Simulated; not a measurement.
# PrS2IBi2O2F2, PBE: a self-consistent calculation at fixed positions

Program: an electronic-structure code (development build), plane waves with its own PAW datasets. The cell is a stack of two films. It was generated, and needn't be a real material.

## Input

Lengths are in Å, energies in eV and positions fractional. Keys for the starting density, mixing and convergence are left out.

```yaml
crystal:
  lattice:
    - [3.787518, 0.008915, -0.009352]
    - [-0.971068, 6.913242, 0.088473]
    - [-0.018749, 0.09638, 7.486296]
  atoms:
    - { symbol: Pr, position: [0.350211, 0.499999, 0.32482] }
    - { symbol: S, position: [0.934505, 0.70076, 0.206024] }
    - { symbol: S, position: [0.680661, 0.251365, 0.4476] }
    - { symbol: I, position: [0.622156, 0.987422, 0.052259] }
    - { symbol: Bi, position: [0.616088, 0.462386, 0.685802] }
    - { symbol: Bi, position: [0.04531, 0.074139, 0.855377] }
    - { symbol: O, position: [0.041703, 0.263004, 0.655728] }
    - { symbol: O, position: [0.587836, 0.288914, 0.874985] }
    - { symbol: F, position: [0.572781, 0.925537, 0.664373] }
    - { symbol: F, position: [0.062319, 0.614628, 0.881974] }
kpoints:
  mp_grid: { grid: [5, 3, 3], shift: [0.0, 0.0, 0.5] }
magnetization:
  spin_polarized: false
scf:
  occupations: { method: fermi_dirac }
  lower_state_search: "off"
hamiltonian:
  pseudopotentials: { kind: paw }
  xc: pbe
basis:
  ecutwfc: 420
```

## Result

- Free energy: -43785.7662 eV per cell, -4378.5766 eV per atom (its zero depends on the PAW datasets)
- Energy extrapolated to zero smearing: -43785.5838 eV per cell
- Valence electrons: 98
- k-points at the start of the run: 23
- Spin: not polarised

Electrons near each atom are the smooth valence density's integral over a sphere (radii in Å: Pr 1.40, S 1.32, I 1.40, Bi 1.40, O 0.95, F 0.96). The spheres may overlap, only waves up to 11 Å⁻¹ are summed, and the values aren't ionic charges.

| Atom | Electrons |
|---|---|
| Pr 1 | 10.76 |
| S 2 | 5.50 |
| S 3 | 5.57 |
| I 4 | 15.65 |
| Bi 5 | 13.31 |
| Bi 6 | 13.42 |
| O 7 | 5.76 |
| O 8 | 5.84 |
| F 9 | 6.64 |
| F 10 | 6.64 |

Long-wave Fourier components of the smooth valence density, as its integral over the cell times exp(-iG·r), in electrons:

| h k l | d, Å | Re | Im |
|---|---|---|---|
| 0 0 1 | 7.484 | 11.3 | 20.2 |
| 0 1 0 | 6.914 | 0.85 | -11.5 |
| 0 1 1 | 5.144 | 32.9 | 8.85 |
| 0 1 -1 | 5.016 | 7.82 | 1.89 |
| 1 0 0 | 3.752 | -8.49 | 12.5 |
| 0 0 2 | 3.742 | -8.21 | 2.70 |
| 1 -1 0 | 3.505 | -1.87 | 6.11 |
| 0 2 0 | 3.457 | 20.7 | -1.19 |
| 1 0 -1 | 3.356 | 10.0 | -1.15 |
| 1 0 1 | 3.352 | 0.49 | 7.20 |
| 0 1 2 | 3.326 | 19.7 | -8.78 |
| 0 1 -2 | 3.257 | 9.20 | 6.39 |
| 1 -1 -1 | 3.191 | -11.9 | -3.61 |
| 0 2 1 | 3.169 | 6.16 | -8.33 |

This state isn't known to be the ground state.
